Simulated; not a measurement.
# W4P8, a composed functional: a self-consistent calculation at fixed positions

Program: an electronic-structure code (development build), plane waves with its own PAW datasets. The cell is a known structure type with other elements put in, at an estimated volume. It was generated, and needn't be a real material.

## Input

Lengths are in Å, energies in eV and positions fractional. Keys for the starting density, mixing and convergence are left out.

```yaml
crystal:
  lattice:
    - [5.34439, 0.0, 0.0]
    - [0.0, 2.97421, 0.0]
    - [0.0, 0.0, 11.970003]
  atoms:
    - { symbol: W, position: [0.5414, 0.0, 0.9851] }
    - { symbol: W, position: [0.4586, 0.5, 0.4851] }
    - { symbol: W, position: [0.9005, 0.5, 0.0] }
    - { symbol: W, position: [0.0995, 0.0, 0.5] }
    - { symbol: P, position: [0.2941, 0.5, 0.0965] }
    - { symbol: P, position: [0.7059, 0.0, 0.5965] }
    - { symbol: P, position: [0.3559, 0.0, 0.3449] }
    - { symbol: P, position: [0.6441, 0.5, 0.8449] }
    - { symbol: P, position: [0.8517, 0.5, 0.3893] }
    - { symbol: P, position: [0.1483, 0.0, 0.8893] }
    - { symbol: P, position: [0.8002, 0.0, 0.14] }
    - { symbol: P, position: [0.1998, 0.5, 0.64] }
kpoints:
  mp_grid: { grid: [4, 6, 2], shift: [0.5, 0.5, 0.5] }
magnetization:
  spin_polarized: false
scf:
  occupations: { method: methfessel_paxton, width: 0.1971 }
  lower_state_search: "off"
hamiltonian:
  pseudopotentials: { kind: paw }
  xc: { exchange: { b88: 0.6, pbe: 0.4 }, correlation: pbe }
basis:
  ecutwfc: 420
```

## Result

- Free energy: -47680.5322 eV per cell, -3973.3777 eV per atom (its zero depends on the PAW datasets)
- Energy extrapolated to zero smearing: -47680.5275 eV per cell
- Valence electrons: 96
- k-points at the start of the run: 6
- Spin: not polarised

Electrons near each atom are the smooth valence density's integral over a sphere (radii in Å: W 1.40, P 1.39). The spheres may overlap, only waves up to 11 Å⁻¹ are summed, and the values aren't ionic charges.

| Atom | Electrons |
|---|---|
| W 1 | 13.63 |
| W 2 | 13.63 |
| W 3 | 13.64 |
| W 4 | 13.64 |
| P 5 | 4.77 |
| P 6 | 4.77 |
| P 7 | 5.02 |
| P 8 | 5.02 |
| P 9 | 4.78 |
| P 10 | 4.78 |
| P 11 | 5.03 |
| P 12 | 5.03 |

Long-wave Fourier components of the smooth valence density, as its integral over the cell times exp(-iG·r), in electrons:

| h k l | d, Å | Re | Im |
|---|---|---|---|
| 0 0 2 | 5.985 | 46.3 | 4.33 |
| 1 0 0 | 5.344 | -3.41 | 0.00 |
| 1 0 1 | 4.880 | -0.19 | 15.9 |
| 1 0 -1 | 4.880 | 0.19 | 15.9 |
| 1 0 2 | 3.986 | -1.66 | -3.74 |
| 1 0 -2 | 3.986 | -1.66 | 3.74 |
| 1 0 3 | 3.197 | -0.90 | 9.37 |
| 1 0 -3 | 3.197 | 0.90 | 9.37 |
| 0 0 4 | 2.993 | 17.0 | 3.26 |
| 0 1 1 | 2.886 | 0.02 | -0.07 |
| 0 1 -1 | 2.886 | 0.02 | 0.07 |
| 2 0 0 | 2.672 | 9.46 | 0.00 |
| 1 0 4 | 2.611 | -1.55 | -2.09 |
| 1 0 -4 | 2.611 | -1.55 | 2.09 |

This state isn't known to be the ground state.
